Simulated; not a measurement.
# Sc4S4Cu4Hg4, r2SCAN: a self-consistent calculation at fixed positions

Program: an electronic-structure code (development build), plane waves with its own PAW datasets. The cell is a known structure type with other elements put in, then strained and with its atoms displaced. It was generated, and needn't be a real material.

## Input

Lengths are in Å, energies in eV and positions fractional. Keys for the starting density, mixing and convergence are left out.

```yaml
crystal:
  lattice:
    - [6.592879, -0.018378, 0.053583]
    - [-0.021346, 7.790796, -0.02961]
    - [0.052136, -0.024805, 6.760392]
  atoms:
    - { symbol: Sc, position: [0.908587, 0.635338, 0.418508] }
    - { symbol: Sc, position: [0.100353, 0.369939, 0.88977] }
    - { symbol: Sc, position: [0.595283, 0.134624, 0.90099] }
    - { symbol: Sc, position: [0.383755, 0.877171, 0.397901] }
    - { symbol: S, position: [0.106313, 0.846813, 0.881518] }
    - { symbol: S, position: [0.891314, 0.137384, 0.385995] }
    - { symbol: S, position: [0.394143, 0.349397, 0.363918] }
    - { symbol: S, position: [0.612247, 0.65775, 0.884316] }
    - { symbol: Cu, position: [0.073586, 0.365551, 0.317793] }
    - { symbol: Cu, position: [0.922381, 0.617612, 0.806907] }
    - { symbol: Cu, position: [0.427023, 0.870722, 0.786347] }
    - { symbol: Cu, position: [0.584886, 0.135842, 0.287128] }
    - { symbol: Hg, position: [0.023731, 0.964405, 0.189372] }
    - { symbol: Hg, position: [0.970474, 0.051388, 0.686269] }
    - { symbol: Hg, position: [0.466385, 0.452643, 0.694971] }
    - { symbol: Hg, position: [0.52134, 0.541419, 0.176566] }
kpoints:
  mp_grid: { grid: [3, 3, 3], shift: [0.5, 0.5, 0.5] }
magnetization:
  spin_polarized: false
scf:
  occupations: { method: fermi_dirac }
  lower_state_search: "off"
hamiltonian:
  pseudopotentials: { kind: paw }
  xc: r2scan
basis:
  ecutwfc: 500
```

## Result

- Free energy: -94012.4907 eV per cell, -5875.7807 eV per atom (its zero depends on the PAW datasets)
- Energy extrapolated to zero smearing: -94012.3388 eV per cell
- Valence electrons: 224
- k-points at the start of the run: 14
- Spin: not polarised

Electrons near each atom are the smooth valence density's integral over a sphere (radii in Å: Sc 1.40, S 1.32, Cu 1.40, Hg 1.40). The spheres may overlap, only waves up to 11 Å⁻¹ are summed, and the values aren't ionic charges.

| Atom | Electrons |
|---|---|
| Sc 1 | 9.39 |
| Sc 2 | 9.41 |
| Sc 3 | 9.42 |
| Sc 4 | 9.39 |
| S 5 | 5.71 |
| S 6 | 6.13 |
| S 7 | 5.90 |
| S 8 | 5.86 |
| Cu 9 | 18.90 |
| Cu 10 | 19.01 |
| Cu 11 | 18.89 |
| Cu 12 | 18.99 |
| Hg 13 | 19.10 |
| Hg 14 | 18.99 |
| Hg 15 | 18.90 |
| Hg 16 | 19.04 |

Long-wave Fourier components of the smooth valence density, as its integral over the cell times exp(-iG·r), in electrons:

| h k l | d, Å | Re | Im |
|---|---|---|---|
| 0 1 0 | 7.790 | -0.23 | -4.12 |
| 0 0 1 | 6.760 | -0.13 | 2.14 |
| 1 0 0 | 6.592 | 1.18 | -0.36 |
| 0 1 -1 | 5.124 | 23.8 | 15.3 |
| 0 1 1 | 5.087 | -27.5 | 8.78 |
| 1 -1 0 | 5.046 | 9.40 | 1.98 |
| 1 1 0 | 5.019 | 11.5 | 0.27 |
| 1 0 1 | 4.757 | -4.39 | 2.58 |
| 1 0 -1 | 4.683 | -5.46 | 2.75 |
| 1 -1 1 | 4.077 | 7.41 | -8.06 |
| 1 1 1 | 4.044 | 10.8 | -6.43 |
| 1 1 -1 | 4.016 | -7.41 | 3.00 |
| 1 -1 -1 | 4.011 | -3.21 | -4.85 |
| 0 2 0 | 3.895 | 40.7 | -1.41 |

This state isn't known to be the ground state.
